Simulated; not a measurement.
# YO6Ba2Nb, PBE: a self-consistent calculation at fixed positions

Program: an electronic-structure code (development build), plane waves with its own PAW datasets. The cell is strained, with displaced atoms. It was generated, and needn't be a real material.

## Input

Lengths are in Å, energies in eV and positions fractional. Keys for the starting density, mixing and convergence are left out.

```yaml
crystal:
  lattice:
    - [-0.106076, 4.208836, 4.072129]
    - [4.166393, -0.019045, 3.985099]
    - [4.180667, 4.13608, -0.033319]
  atoms:
    - { symbol: "Y", position: [0.99239, 0.98964, 0.007779] }
    - { symbol: O, position: [0.711575, 0.27353, 0.318278] }
    - { symbol: O, position: [0.194879, 0.775281, 0.281179] }
    - { symbol: O, position: [0.292248, 0.701815, 0.728126] }
    - { symbol: O, position: [0.751252, 0.251834, 0.719962] }
    - { symbol: O, position: [0.272218, 0.308566, 0.744934] }
    - { symbol: O, position: [0.738663, 0.714212, 0.281988] }
    - { symbol: Ba, position: [0.261819, 0.207091, 0.285685] }
    - { symbol: Ba, position: [0.737101, 0.773946, 0.748462] }
    - { symbol: Nb, position: [0.490543, 0.516808, 0.490572] }
kpoints:
  mp_grid: { grid: [4, 4, 4], shift: [0.5, 0.5, 0.0] }
magnetization:
  spin_polarized: false
scf:
  occupations: { method: fermi_dirac }
  lower_state_search: "off"
hamiltonian:
  pseudopotentials: { kind: paw }
  xc: pbe
basis:
  ecutwfc: 420
```

## Result

- Free energy: -23716.3807 eV per cell, -2371.6381 eV per atom (its zero depends on the PAW datasets)
- Energy extrapolated to zero smearing: -23716.3807 eV per cell
- Valence electrons: 80
- k-points at the start of the run: 32
- Spin: not polarised

Electrons near each atom are the smooth valence density's integral over a sphere (radii in Å: Y 1.40, O 0.95, Ba 1.40, Nb 1.40). The spheres may overlap, only waves up to 11 Å⁻¹ are summed, and the values aren't ionic charges.

| Atom | Electrons |
|---|---|
| Y 1 | 9.29 |
| O 2 | 5.84 |
| O 3 | 5.77 |
| O 4 | 5.84 |
| O 5 | 5.73 |
| O 6 | 5.87 |
| O 7 | 5.86 |
| Ba 8 | 7.41 |
| Ba 9 | 7.41 |
| Nb 10 | 13.62 |

Long-wave Fourier components of the smooth valence density, as the integral over the cell of the density times exp(-iG·r), in electrons:

| h k l | d, Å | Re | Im |
|---|---|---|---|
| 1 0 0 | 4.893 | -4.74 | 0.22 |
| 0 0 1 | 4.782 | -9.64 | -0.18 |
| 0 1 0 | 4.756 | -3.95 | 1.61 |
| 1 1 1 | 4.731 | -8.72 | 1.13 |
| 0 1 1 | 4.224 | 16.4 | -1.69 |
| 1 0 1 | 4.181 | 15.7 | -2.53 |
| 1 1 0 | 4.044 | 16.4 | 2.32 |
| 1 -1 0 | 3.004 | 10.8 | -0.54 |
| 1 0 -1 | 2.964 | 10.3 | 1.25 |
| 1 1 2 | 2.940 | 10.6 | -1.76 |
| 2 1 1 | 2.925 | 10.3 | -0.41 |
| 0 1 -1 | 2.889 | 9.03 | 3.10 |
| 1 2 1 | 2.880 | 11.3 | 2.09 |
| 1 -1 -1 | 2.574 | 9.35 | 0.90 |

This state isn't known to be the ground state.
